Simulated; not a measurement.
# KF6RhRb2, r2SCAN: a self-consistent calculation at fixed positions

Program: an electronic-structure code (development build), plane waves with its own PAW datasets. The cell matches entry 1539954 of the Crystallography Open Database, at 0.971 times its volume per atom.

## Input

Lengths are in Å, energies in eV and positions fractional. Keys for the starting density, mixing and convergence are left out.

```yaml
crystal:
  lattice:
    - [0.0, 4.394584, 4.394584]
    - [4.394584, 0.0, 4.394584]
    - [4.394584, 4.394584, 0.0]
  atoms:
    - { symbol: K, position: [0.5, 0.5, 0.5] }
    - { symbol: F, position: [0.776, 0.224, 0.224] }
    - { symbol: F, position: [0.224, 0.776, 0.224] }
    - { symbol: F, position: [0.224, 0.776, 0.776] }
    - { symbol: F, position: [0.776, 0.224, 0.776] }
    - { symbol: F, position: [0.224, 0.224, 0.776] }
    - { symbol: F, position: [0.776, 0.776, 0.224] }
    - { symbol: Rh, position: [0.0, 0.0, 0.0] }
    - { symbol: Rb, position: [0.25, 0.25, 0.25] }
    - { symbol: Rb, position: [0.75, 0.75, 0.75] }
kpoints:
  mp_grid: { grid: [4, 4, 4], shift: [0.0, 0.0, 0.0] }
magnetization:
  spin_polarized: false
scf:
  occupations: { method: fermi_dirac }
  lower_state_search: "off"
hamiltonian:
  pseudopotentials: { kind: paw }
  xc: r2scan
basis:
  ecutwfc: 500
```

## Result

- Free energy: -19381.1368 eV per cell, -1938.1137 eV per atom (its zero depends on the PAW datasets)
- Energy extrapolated to zero smearing: -19381.1368 eV per cell
- Valence electrons: 86
- k-points at the start of the run: 8
- Spin: not polarised

Electrons near each atom are the smooth valence density's integral over a sphere (radii in Å: K 1.40, F 0.96, Rh 1.40, Rb 1.40). The spheres may overlap, only waves up to 11 Å⁻¹ are summed, and the values aren't ionic charges.

| Atom | Electrons |
|---|---|
| K 1 | 7.98 |
| F 2 | 6.74 |
| F 3 | 6.74 |
| F 4 | 6.74 |
| F 5 | 6.74 |
| F 6 | 6.74 |
| F 7 | 6.74 |
| Rh 8 | 16.73 |
| Rb 9 | 7.45 |
| Rb 10 | 7.45 |

Long-wave Fourier components of the smooth valence density, as its integral over the cell times exp(-iG·r), in electrons:

| h k l | d, Å | Re | Im |
|---|---|---|---|
| 0 0 1 | 5.074 | 13.3 | 0.00 |
| 0 1 0 | 5.074 | 13.3 | 0.00 |
| 1 0 0 | 5.074 | 13.3 | 0.00 |
| 1 1 1 | 5.074 | 13.3 | 0.00 |
| 0 1 1 | 4.395 | 21.2 | 0.00 |
| 1 0 1 | 4.395 | 21.2 | 0.00 |
| 1 1 0 | 4.395 | 21.2 | 0.00 |
| 1 1 2 | 3.107 | 14.7 | 0.00 |
| 1 -1 0 | 3.107 | 14.7 | 0.00 |
| 0 1 -1 | 3.107 | 14.7 | 0.00 |
| 1 0 -1 | 3.107 | 14.7 | 0.00 |
| 1 2 1 | 3.107 | 14.7 | 0.00 |
| 2 1 1 | 3.107 | 14.7 | 0.00 |
| 0 1 2 | 2.650 | 3.46 | 0.00 |

This state isn't known to be the ground state.
